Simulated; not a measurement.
# Ge2O10Li2Ta2, r2SCAN: a self-consistent calculation at fixed positions

Program: an electronic-structure code (development build), plane waves with its own PAW datasets. The cell is disordered. It was generated, and needn't be a real material.

## Input

Lengths are in Å, energies in eV and positions fractional. Keys for the starting density, mixing and convergence are left out.

```yaml
crystal:
  lattice:
    - [6.324625, -1.095378, -0.965937]
    - [-0.559325, 6.184589, 0.079784]
    - [-0.146587, -0.476579, 5.892137]
  atoms:
    - { symbol: Ge, position: [0.280001, 0.938559, 0.848794] }
    - { symbol: Ge, position: [0.358462, 0.361893, 0.774071] }
    - { symbol: O, position: [0.20488, 0.042124, 0.482893] }
    - { symbol: O, position: [0.498673, 0.72216, 0.97152] }
    - { symbol: O, position: [0.375869, 0.488679, 0.13418] }
    - { symbol: O, position: [0.318359, 0.75117, 0.267568] }
    - { symbol: O, position: [0.985172, 0.278039, 0.696363] }
    - { symbol: O, position: [0.861757, 0.983004, 0.536683] }
    - { symbol: O, position: [0.687368, 0.300471, 0.844026] }
    - { symbol: O, position: [0.968959, 0.774426, 0.363965] }
    - { symbol: O, position: [0.603991, 0.94592, 0.310164] }
    - { symbol: O, position: [0.683292, 0.619999, 0.794794] }
    - { symbol: Li, position: [0.141127, 0.403667, 0.380108] }
    - { symbol: Li, position: [0.015209, 0.572793, 0.978529] }
    - { symbol: Ta, position: [0.884019, 0.014897, 0.020874] }
    - { symbol: Ta, position: [0.675694, 0.383614, 0.408334] }
kpoints:
  mp_grid: { grid: [3, 3, 3], shift: [0.0, 0.0, 0.0] }
magnetization:
  spin_polarized: false
scf:
  occupations: { method: fermi_dirac, width: 0.0964 }
  lower_state_search: "off"
hamiltonian:
  pseudopotentials: { kind: paw }
  xc: r2scan
basis:
  ecutwfc: 500
```

## Result

- Free energy: -34554.7441 eV per cell, -2159.6715 eV per atom (its zero depends on the PAW datasets)
- Energy extrapolated to zero smearing: -34554.5750 eV per cell
- Valence electrons: 120
- k-points at the start of the run: 14
- Spin: not polarised

Electrons near each atom are the smooth valence density's integral over a sphere (radii in Å: Ge 1.40, O 0.95, Li 1.40, Ta 1.40). The spheres may overlap, only waves up to 11 Å⁻¹ are summed, and the values aren't ionic charges.

| Atom | Electrons |
|---|---|
| Ge 1 | 12.52 |
| Ge 2 | 12.72 |
| O 3 | 5.36 |
| O 4 | 5.38 |
| O 5 | 5.43 |
| O 6 | 5.29 |
| O 7 | 5.44 |
| O 8 | 5.24 |
| O 9 | 5.43 |
| O 10 | 5.33 |
| O 11 | 5.29 |
| O 12 | 5.41 |
| Li 13 | 2.68 |
| Li 14 | 2.61 |
| Ta 15 | 10.37 |
| Ta 16 | 10.35 |

Long-wave Fourier components of the smooth valence density, as its integral over the cell times exp(-iG·r), in electrons:

| h k l | d, Å | Re | Im |
|---|---|---|---|
| 1 0 0 | 6.167 | -7.48 | -2.54 |
| 0 1 0 | 5.963 | 5.60 | -2.92 |
| 0 0 1 | 5.802 | 5.84 | 11.7 |
| 1 -1 0 | 5.024 | 12.1 | -1.36 |
| 1 0 -1 | 4.672 | -16.1 | -3.87 |
| 0 1 -1 | 4.411 | -15.2 | 10.1 |
| 0 1 1 | 3.945 | 14.8 | 5.60 |
| 1 -1 -1 | 3.905 | -7.05 | 0.17 |
| 1 0 1 | 3.887 | -1.65 | -8.23 |
| 1 1 0 | 3.801 | 19.5 | -3.50 |
| 1 -1 1 | 3.699 | 8.51 | 19.4 |
| 1 1 -1 | 3.486 | -6.29 | 2.01 |
| 2 -1 0 | 3.105 | -3.73 | 1.06 |
| 2 0 0 | 3.083 | -12.3 | 13.7 |

This state isn't known to be the ground state.
